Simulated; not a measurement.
# LiBC4N4, a composed functional: a self-consistent calculation at fixed positions

Program: an electronic-structure code (development build), plane waves with its own PAW datasets. The cell matches entry 4308584 of the Crystallography Open Database, at 1.020 times its volume per atom.

## Input

Lengths are in Å, energies in eV and positions fractional. Keys for the starting density, mixing and convergence are left out.

```yaml
crystal:
  lattice:
    - [5.51734853, 0.0, 0.0]
    - [0.0, 5.51734853, 0.0]
    - [0.0, 0.0, 5.51734853]
  atoms:
    - { symbol: Li, position: [0.5, 0.5, 0.5] }
    - { symbol: B, position: [0.0, 0.0, 0.0] }
    - { symbol: C, position: [0.83314, 0.16686, 0.16686] }
    - { symbol: C, position: [0.16686, 0.16686, 0.83314] }
    - { symbol: C, position: [0.16686, 0.83314, 0.16686] }
    - { symbol: C, position: [0.83314, 0.83314, 0.83314] }
    - { symbol: "N", position: [0.7129, 0.2871, 0.2871] }
    - { symbol: "N", position: [0.2871, 0.2871, 0.7129] }
    - { symbol: "N", position: [0.2871, 0.7129, 0.2871] }
    - { symbol: "N", position: [0.7129, 0.7129, 0.7129] }
kpoints:
  mp_grid: { grid: [3, 3, 3], shift: [0.0, 0.0, 0.0] }
magnetization:
  spin_polarized: false
scf:
  occupations: { method: fermi_dirac }
  lower_state_search: "off"
hamiltonian:
  pseudopotentials: { kind: paw }
  xc: { exchange: r2scan, correlation: pbe }
basis:
  ecutwfc: 500
```

## Result

- Free energy: -2908.2903 eV per cell, -290.8290 eV per atom (its zero depends on the PAW datasets)
- Energy extrapolated to zero smearing: -2908.2903 eV per cell
- Valence electrons: 42
- k-points at the start of the run: 4
- Spin: not polarised

Electrons near each atom are the smooth valence density's integral over a sphere (radii in Å: Li 1.40, B 1.15, C 1.06, N 1.02). The spheres may overlap, only waves up to 11 Å⁻¹ are summed, and the values aren't ionic charges.

| Atom | Electrons |
|---|---|
| Li 1 | 3.26 |
| B 2 | 3.90 |
| C 3 | 4.79 |
| C 4 | 4.79 |
| C 5 | 4.79 |
| C 6 | 4.79 |
| N 7 | 5.34 |
| N 8 | 5.34 |
| N 9 | 5.34 |
| N 10 | 5.34 |

Long-wave Fourier components of the smooth valence density, as its integral over the cell times exp(-iG·r), in electrons:

| h k l | d, Å | Re | Im |
|---|---|---|---|
| 0 0 1 | 5.517 | 2.22 | 0.00 |
| 0 1 0 | 5.517 | 2.22 | 0.00 |
| 1 0 0 | 5.517 | 2.22 | 0.00 |
| 0 1 1 | 3.901 | 7.56 | 0.00 |
| 0 1 -1 | 3.901 | 7.56 | 0.00 |
| 1 0 1 | 3.901 | 7.56 | 0.00 |
| 1 0 -1 | 3.901 | 7.56 | 0.00 |
| 1 1 0 | 3.901 | 7.56 | 0.00 |
| 1 -1 0 | 3.901 | 7.56 | 0.00 |
| 1 1 1 | 3.185 | 0.59 | -19.3 |
| 1 1 -1 | 3.185 | 0.59 | 19.3 |
| 1 -1 1 | 3.185 | 0.59 | 19.3 |
| 1 -1 -1 | 3.185 | 0.59 | -19.3 |
| 0 0 2 | 2.759 | -12.2 | 0.00 |

This state isn't known to be the ground state.
